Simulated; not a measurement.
# Ba2Zn2S2O2, r2SCAN: a self-consistent calculation at fixed positions

Program: an electronic-structure code (development build), plane waves with its own PAW datasets. The cell is strained, with displaced atoms. It was generated, and needn't be a real material.

## Input

Lengths are in Å, energies in eV and positions fractional. Keys for the starting density, mixing and convergence are left out.

```yaml
crystal:
  lattice:
    - [3.894563, 0.036269, -0.047265]
    - [1.888446, -6.260531, 0.116788]
    - [0.072981, 0.133657, -6.00154]
  atoms:
    - { symbol: Ba, position: [0.407533, 0.215538, 0.762271] }
    - { symbol: Ba, position: [0.60191, 0.787532, 0.261545] }
    - { symbol: Zn, position: [0.105173, 0.813984, 0.754322] }
    - { symbol: Zn, position: [0.881781, 0.206245, 0.247214] }
    - { symbol: S, position: [0.690779, 0.603002, 0.750174] }
    - { symbol: S, position: [0.310074, 0.394697, 0.253757] }
    - { symbol: O, position: [0.003232, 0.986672, 0.006668] }
    - { symbol: O, position: [0.982273, 0.995899, 0.507301] }
kpoints:
  mp_grid: { grid: [5, 3, 3], shift: [0.5, 0.0, 0.5] }
magnetization:
  spin_polarized: false
scf:
  occupations: { method: fermi_dirac }
  lower_state_search: "off"
hamiltonian:
  pseudopotentials: { kind: paw }
  xc: r2scan
basis:
  ecutwfc: 500
```

## Result

- Free energy: -21539.8460 eV per cell, -2692.4807 eV per atom (its zero depends on the PAW datasets)
- Energy extrapolated to zero smearing: -21539.8460 eV per cell
- Valence electrons: 68
- k-points at the start of the run: 23
- Spin: not polarised

Electrons near each atom are the smooth valence density's integral over a sphere (radii in Å: Ba 1.40, Zn 1.40, S 1.32, O 0.95). The spheres may overlap, only waves up to 11 Å⁻¹ are summed, and the values aren't ionic charges.

| Atom | Electrons |
|---|---|
| Ba 1 | 7.41 |
| Ba 2 | 7.41 |
| Zn 3 | 12.05 |
| Zn 4 | 11.71 |
| S 5 | 5.46 |
| S 6 | 5.50 |
| O 7 | 5.75 |
| O 8 | 5.71 |

Long-wave Fourier components of the smooth valence density, as the integral over the cell of the density times exp(-iG·r), in electrons:

| h k l | d, Å | Re | Im |
|---|---|---|---|
| 0 1 0 | 6.273 | 13.9 | 0.12 |
| 0 0 1 | 5.996 | 0.39 | 0.04 |
| 0 1 -1 | 4.434 | 12.7 | -1.42 |
| 0 1 1 | 4.242 | -12.4 | 0.67 |
| 1 0 0 | 3.737 | 13.8 | 1.30 |
| 1 1 0 | 3.700 | 17.1 | 0.92 |
| 1 0 1 | 3.224 | 10.3 | -0.57 |
| 1 1 1 | 3.162 | -7.70 | 0.44 |
| 0 2 0 | 3.137 | -9.18 | 2.88 |
| 1 1 -1 | 3.135 | 8.44 | -0.44 |
| 1 0 -1 | 3.122 | -9.57 | -1.28 |
| 0 0 2 | 2.998 | -19.7 | 0.48 |
| 1 -1 0 | 2.875 | 9.74 | -0.79 |
| 0 2 -1 | 2.831 | 2.31 | -1.03 |

This state isn't known to be the ground state.
